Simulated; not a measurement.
# Fe2C2O6, r2SCAN +U: a self-consistent calculation at fixed positions

Program: an electronic-structure code (development build), plane waves with its own PAW datasets. The cell matches entry 9015997 of the Crystallography Open Database, at 1.025 times its volume per atom.

## Input

Lengths are in Å, energies in eV and positions fractional. Keys for the starting density, mixing and convergence are left out.

```yaml
crystal:
  lattice:
    - [2.20184608, 1.27123208, 4.28235114]
    - [-2.20184608, 1.27123208, 4.28235114]
    - [0.0, -2.54247424, 4.28235114]
  atoms:
    - { symbol: Fe, position: [0.0, 0.0, 0.0], spin: 4.0 }
    - { symbol: Fe, position: [0.5, 0.5, 0.5], spin: -4.0 }
    - { symbol: C, position: [0.25, 0.25, 0.25] }
    - { symbol: C, position: [0.75, 0.75, 0.75] }
    - { symbol: O, position: [0.5385, 0.9615, 0.25] }
    - { symbol: O, position: [0.25, 0.5385, 0.9615] }
    - { symbol: O, position: [0.9615, 0.25, 0.5385] }
    - { symbol: O, position: [0.4615, 0.0385, 0.75] }
    - { symbol: O, position: [0.75, 0.4615, 0.0385] }
    - { symbol: O, position: [0.0385, 0.75, 0.4615] }
kpoints:
  mp_grid: { grid: [5, 5, 5], shift: [0.5, 0.5, 0.5] }
magnetization:
  spin_polarized: true
scf:
  occupations: { method: fermi_dirac, width: 0.0113 }
hamiltonian:
  pseudopotentials: { kind: paw }
  xc: r2scan
  hubbard:
    projectors: all-electron-ortho-atomic
    sites: [{ species: Fe, l: d, u_eff: 3.08 }]
total_charge: -2
basis:
  ecutwfc: 500
```

## Result

- Free energy: -12847.8671 eV per cell, -1284.7867 eV per atom (its zero depends on the PAW datasets)
- Energy extrapolated to zero smearing: -12847.8671 eV per cell
- Valence electrons: 78
- k-points at the start of the run: 63 (the crystal's symmetry wasn't imposed)
- Spin: collinear
- Total spin moment of the cell: about 2.0 μB

Electrons near each atom are the smooth valence density's integral over a sphere (radii in Å: Fe 1.40, C 1.06, O 0.95). The spheres may overlap, only waves up to 11 Å⁻¹ are summed, and the values aren't ionic charges. The spin moments are the program's own, from other spheres that don't overlap.

| Atom | Electrons | Spin moment, μB |
|---|---|---|
| Fe 1 | 17.52 | 2.37 |
| Fe 2 | 17.44 | -0.23 |
| C 3 | 6.38 | -0.07 |
| C 4 | 6.38 | -0.07 |
| O 5 | 6.24 | 0.00 |
| O 6 | 6.24 | 0.00 |
| O 7 | 6.24 | 0.00 |
| O 8 | 6.24 | 0.00 |
| O 9 | 6.24 | 0.00 |
| O 10 | 6.24 | 0.00 |

Long-wave Fourier components of the smooth valence density, as its integral over the cell times exp(-iG·r), in electrons:

| h k l | d, Å | Re | Im |
|---|---|---|---|
| 1 1 1 | 4.282 | 0.11 | 0.00 |
| 0 1 0 | 3.656 | 0.10 | 0.00 |
| 1 0 0 | 3.656 | 0.10 | 0.00 |
| 0 0 1 | 3.656 | 0.09 | 0.00 |
| 0 1 1 | 3.279 | 14.8 | 0.00 |
| 1 0 1 | 3.279 | 14.8 | 0.00 |
| 1 1 0 | 3.279 | 14.8 | 0.00 |
| 1 1 2 | 2.457 | 27.7 | 0.00 |
| 1 2 1 | 2.457 | 27.7 | 0.00 |
| 2 1 1 | 2.457 | 27.7 | 0.00 |
| 1 -1 0 | 2.202 | 12.0 | 0.00 |
| 0 1 -1 | 2.202 | 12.0 | 0.00 |
| 1 0 -1 | 2.202 | 12.0 | 0.00 |
| 2 2 2 | 2.141 | -4.31 | 0.00 |

This state isn't known to be the ground state.
